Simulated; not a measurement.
# Rh4Sr2, PBE: a self-consistent calculation at fixed positions

Program: an electronic-structure code (development build), plane waves with its own PAW datasets. The cell is strained, with displaced atoms. It was generated, and needn't be a real material.

## Input

Lengths are in Å, energies in eV and positions fractional. Keys for the starting density, mixing and convergence are left out.

```yaml
crystal:
  lattice:
    - [-0.048437, 3.747742, 3.916467]
    - [3.881118, -0.045098, 3.913127]
    - [3.842521, 3.705805, -0.006501]
  atoms:
    - { symbol: Rh, position: [0.623662, 0.615795, 0.639501] }
    - { symbol: Rh, position: [0.135656, 0.619691, 0.620174] }
    - { symbol: Rh, position: [0.606938, 0.630049, 0.1367] }
    - { symbol: Rh, position: [0.622738, 0.104959, 0.62463] }
    - { symbol: Sr, position: [0.004569, 0.965612, 0.003058] }
    - { symbol: Sr, position: [0.223637, 0.259873, 0.265246] }
kpoints:
  mp_grid: { grid: [4, 4, 4], shift: [0.0, 0.0, 0.5] }
magnetization:
  spin_polarized: false
scf:
  occupations: { method: fermi_dirac }
hamiltonian:
  pseudopotentials: { kind: paw }
  xc: pbe
basis:
  ecutwfc: 420
```

## Result

- Free energy: -32701.3183 eV per cell, -5450.2197 eV per atom (its zero depends on the PAW datasets)
- Energy extrapolated to zero smearing: -32701.2072 eV per cell
- Valence electrons: 88
- k-points at the start of the run: 32
- Spin: not polarised

Electrons near each atom are the smooth valence density's integral over a sphere (radii in Å: Rh 1.40, Sr 1.40). The spheres may overlap, only waves up to 11 Å⁻¹ are summed, and the values aren't ionic charges.

| Atom | Electrons |
|---|---|
| Rh 1 | 16.26 |
| Rh 2 | 16.26 |
| Rh 3 | 16.27 |
| Rh 4 | 16.23 |
| Sr 5 | 8.22 |
| Sr 6 | 8.21 |

Long-wave Fourier components of the smooth valence density, as its integral over the cell times exp(-iG·r), in electrons:

| h k l | d, Å | Re | Im |
|---|---|---|---|
| 1 0 0 | 4.481 | -13.4 | 10.5 |
| 0 1 0 | 4.476 | -12.6 | 14.8 |
| 0 0 1 | 4.415 | -13.3 | 12.3 |
| 1 1 1 | 4.405 | -11.0 | -13.0 |
| 1 1 0 | 3.918 | 0.46 | 0.45 |
| 0 1 1 | 3.885 | 0.05 | 1.99 |
| 1 0 1 | 3.749 | -0.86 | -0.65 |
| 1 0 -1 | 2.762 | 8.21 | 1.25 |
| 1 2 1 | 2.755 | 8.20 | -1.57 |
| 1 -1 0 | 2.729 | 7.79 | 2.97 |
| 0 1 -1 | 2.710 | 7.83 | 0.91 |
| 2 1 1 | 2.707 | 7.65 | 4.82 |
| 1 1 2 | 2.667 | 7.69 | 3.62 |
| 2 1 0 | 2.357 | 14.1 | 15.5 |

This state isn't known to be the ground state.
